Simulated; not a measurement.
# Cl2N2Hf2, RPBE: a self-consistent calculation at fixed positions

Program: an electronic-structure code (development build), plane waves with its own PAW datasets. The cell is a known structure type with other elements put in, then strained and with its atoms displaced. It was generated, and needn't be a real material.

## Input

Lengths are in Å, energies in eV and positions fractional. Keys for the starting density, mixing and convergence are left out.

```yaml
crystal:
  lattice:
    - [3.864353, -0.02205, -0.008428]
    - [-0.019074, 3.290806, 0.015335]
    - [-0.017696, 0.037226, 8.244238]
  atoms:
    - { symbol: Cl, position: [0.26955, 0.2215, 0.329449] }
    - { symbol: Cl, position: [0.742098, 0.756471, 0.660629] }
    - { symbol: "N", position: [0.229557, 0.282196, 0.96438] }
    - { symbol: "N", position: [0.755514, 0.741651, 0.028959] }
    - { symbol: Hf, position: [0.247113, 0.735445, 0.099128] }
    - { symbol: Hf, position: [0.722323, 0.263132, 0.885783] }
kpoints:
  mp_grid: { grid: [5, 6, 3], shift: [0.5, 0.5, 0.5] }
magnetization:
  spin_polarized: false
scf:
  occupations: { method: fermi_dirac, width: 0.0445 }
  lower_state_search: "off"
hamiltonian:
  pseudopotentials: { kind: paw }
  xc: rpbe
basis:
  ecutwfc: 420
```

## Result

- Free energy: -34413.8373 eV per cell, -5735.6395 eV per atom (its zero depends on the PAW datasets)
- Energy extrapolated to zero smearing: -34413.8373 eV per cell
- Valence electrons: 76
- k-points at the start of the run: 45
- Spin: not polarised

Electrons near each atom are the smooth valence density's integral over a sphere (radii in Å: Cl 1.28, N 1.02, Hf 1.40). The spheres may overlap, only waves up to 11 Å⁻¹ are summed, and the values aren't ionic charges.

| Atom | Electrons |
|---|---|
| Cl 1 | 6.33 |
| Cl 2 | 6.35 |
| N 3 | 5.41 |
| N 4 | 5.34 |
| Hf 5 | 24.99 |
| Hf 6 | 24.80 |

Long-wave Fourier components of the smooth valence density, as its integral over the cell times exp(-iG·r), in electrons:

| h k l | d, Å | Re | Im |
|---|---|---|---|
| 0 0 1 | 8.244 | 41.0 | 1.77 |
| 0 0 2 | 4.122 | 12.4 | 0.94 |
| 1 0 0 | 3.864 | -3.23 | -0.25 |
| 1 0 -1 | 3.505 | 27.9 | 0.47 |
| 1 0 1 | 3.493 | -30.3 | -3.49 |
| 0 1 0 | 3.291 | -3.29 | 0.13 |
| 0 1 1 | 3.066 | 13.2 | 0.30 |
| 0 1 -1 | 3.046 | -20.5 | 1.52 |
| 1 0 -2 | 2.825 | 24.5 | 0.52 |
| 1 0 2 | 2.813 | -23.5 | -5.84 |
| 0 0 3 | 2.748 | -2.18 | -1.06 |
| 0 1 2 | 2.583 | 35.7 | 3.45 |
| 0 1 -2 | 2.560 | -38.8 | 3.11 |
| 1 -1 0 | 2.520 | -19.1 | -2.58 |

This state isn't known to be the ground state.
